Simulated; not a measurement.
# Pb7Pt2, a composed functional: a self-consistent calculation at fixed positions

Program: an electronic-structure code (development build), plane waves with its own PAW datasets. The cell is a crystal's, with a point defect. It was generated, and needn't be a real material.

## Input

Lengths are in Å, energies in eV and positions fractional. Keys for the starting density, mixing and convergence are left out.

```yaml
crystal:
  lattice:
    - [6.526035, 0.045519, 0.00705]
    - [0.045519, 6.579835, 0.040702]
    - [0.006324, 0.036512, 5.863636]
  atoms:
    - { symbol: Pb, position: [0.170233, 0.665725, 0.258415] }
    - { symbol: Pb, position: [0.322572, 0.175081, 0.250769] }
    - { symbol: Pb, position: [0.823009, 0.327733, 0.248579] }
    - { symbol: Pb, position: [0.681681, 0.829325, 0.255586] }
    - { symbol: Pb, position: [0.180136, 0.333939, 0.734544] }
    - { symbol: Pb, position: [0.321661, 0.819574, 0.749419] }
    - { symbol: Pb, position: [0.676072, 0.176686, 0.737314] }
    - { symbol: Pt, position: [0.986966, 0.008152, 0.998274] }
    - { symbol: Pt, position: [0.489272, 0.49712, 9.9e-05] }
kpoints:
  mp_grid: { grid: [3, 3, 3], shift: [0.0, 0.0, 0.0] }
magnetization:
  spin_polarized: false
scf:
  occupations: { method: fermi_dirac }
  lower_state_search: "off"
hamiltonian:
  pseudopotentials: { kind: paw }
  xc: { exchange: { rpw86: 0.66, b88: 0.34 }, correlation: vwn5 }
basis:
  ecutwfc: 420
```

## Result

- Free energy: -109883.8073 eV per cell, -12209.3119 eV per atom (its zero depends on the PAW datasets)
- Energy extrapolated to zero smearing: -109883.7432 eV per cell
- Valence electrons: 134
- k-points at the start of the run: 14
- Spin: not polarised

Electrons near each atom are the smooth valence density's integral over a sphere (radii in Å: Pb 1.40, Pt 1.40). The spheres may overlap, only waves up to 11 Å⁻¹ are summed, and the values aren't ionic charges.

| Atom | Electrons |
|---|---|
| Pb 1 | 12.11 |
| Pb 2 | 12.13 |
| Pb 3 | 12.13 |
| Pb 4 | 12.07 |
| Pb 5 | 12.10 |
| Pb 6 | 12.09 |
| Pb 7 | 12.10 |
| Pt 8 | 17.08 |
| Pt 9 | 17.10 |

Long-wave Fourier components of the smooth valence density, as its integral over the cell times exp(-iG·r), in electrons:

| h k l | d, Å | Re | Im |
|---|---|---|---|
| 0 1 0 | 6.579 | 3.86 | -11.7 |
| 1 0 0 | 6.526 | -4.71 | -10.3 |
| 0 0 1 | 5.863 | 28.3 | -11.4 |
| 1 1 0 | 4.665 | 22.0 | 3.89 |
| 1 -1 0 | 4.601 | 5.58 | 11.2 |
| 0 1 1 | 4.404 | 8.34 | 4.09 |
| 1 0 1 | 4.366 | 9.35 | -4.44 |
| 1 0 -1 | 4.357 | -9.53 | 5.85 |
| 0 1 -1 | 4.351 | -8.02 | -4.51 |
| 1 1 1 | 3.669 | 26.0 | 10.7 |
| 1 1 -1 | 3.633 | 26.1 | -9.87 |
| 1 -1 -1 | 3.632 | 33.2 | 6.84 |
| 1 -1 1 | 3.607 | 18.4 | -4.09 |
| 0 2 0 | 3.289 | -8.53 | 5.98 |

This state isn't known to be the ground state.
